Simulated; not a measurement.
# Pb2O7N2F2, PBE: a self-consistent calculation at fixed positions

Program: an electronic-structure code (development build), plane waves with its own PAW datasets. The cell is strained, with displaced atoms. It was generated, and needn't be a real material.

## Input

Lengths are in Å, energies in eV and positions fractional. Keys for the starting density, mixing and convergence are left out.

```yaml
crystal:
  lattice:
    - [-5.163951, -0.000189, -0.005921]
    - [0.00562, 0.000447, 4.901832]
    - [0.003085, 7.525613, 2.451602]
  atoms:
    - { symbol: Pb, position: [0.988311, 0.137604, 0.765757] }
    - { symbol: Pb, position: [0.996114, 0.881174, 0.245852] }
    - { symbol: O, position: [0.483103, 0.275698, 0.760796] }
    - { symbol: O, position: [0.499618, 0.040284, 0.232506] }
    - { symbol: O, position: [0.307539, 0.658222, 0.630553] }
    - { symbol: O, position: [0.706892, 0.295981, 0.382695] }
    - { symbol: O, position: [0.715155, 0.66141, 0.625418] }
    - { symbol: O, position: [0.289364, 0.299516, 0.37642] }
    - { symbol: "N", position: [0.507357, 0.56094, 0.686073] }
    - { symbol: "N", position: [0.501705, 0.200469, 0.330322] }
    - { symbol: F, position: [0.742501, 0.760911, 0.007249] }
    - { symbol: F, position: [0.24658, 0.749034, 0.0011] }
    - { symbol: O, position: [0.985027, 0.274504, 0.003293] }
kpoints:
  mp_grid: { grid: [4, 4, 3], shift: [0.0, 0.5, 0.5] }
magnetization:
  spin_polarized: false
scf:
  occupations: { method: fermi_dirac }
  lower_state_search: "off"
hamiltonian:
  pseudopotentials: { kind: paw }
  xc: pbe
basis:
  ecutwfc: 420
```

## Result

- Free energy: -30153.8937 eV per cell, -2319.5303 eV per atom (its zero depends on the PAW datasets)
- Energy extrapolated to zero smearing: -30153.7094 eV per cell
- Valence electrons: 94
- k-points at the start of the run: 24
- Spin: not polarised

Electrons near each atom are the smooth valence density's integral over a sphere (radii in Å: Pb 1.40, O 0.95, N 1.02, F 0.96). The spheres may overlap, only waves up to 11 Å⁻¹ are summed, and the values aren't ionic charges.

| Atom | Electrons |
|---|---|
| Pb 1 | 11.78 |
| Pb 2 | 11.76 |
| O 3 | 5.77 |
| O 4 | 5.91 |
| O 5 | 6.16 |
| O 6 | 5.88 |
| O 7 | 6.04 |
| O 8 | 5.83 |
| N 9 | 6.96 |
| N 10 | 6.47 |
| F 11 | 6.55 |
| F 12 | 6.53 |
| O 13 | 5.40 |

Long-wave Fourier components of the smooth valence density, as its integral over the cell times exp(-iG·r), in electrons:

| h k l | d, Å | Re | Im |
|---|---|---|---|
| 0 0 1 | 7.525 | 1.79 | 0.07 |
| 1 0 0 | 5.164 | 2.07 | 1.38 |
| 0 1 1 | 4.661 | 8.88 | -4.28 |
| 0 1 0 | 4.661 | 6.80 | -3.35 |
| 1 0 -1 | 4.258 | 12.4 | 0.70 |
| 1 0 1 | 4.258 | 12.4 | -0.59 |
| 0 0 2 | 3.763 | -14.3 | 0.48 |
| 0 1 2 | 3.506 | 8.81 | 18.3 |
| 0 1 -1 | 3.506 | 6.92 | 19.6 |
| 1 -1 -1 | 3.464 | 12.3 | -1.94 |
| 1 -1 0 | 3.464 | 11.2 | -1.34 |
| 1 1 1 | 3.456 | 13.2 | 3.56 |
| 1 1 0 | 3.456 | 11.3 | 3.22 |
| 1 0 -2 | 3.041 | 0.78 | -0.56 |

This state isn't known to be the ground state.
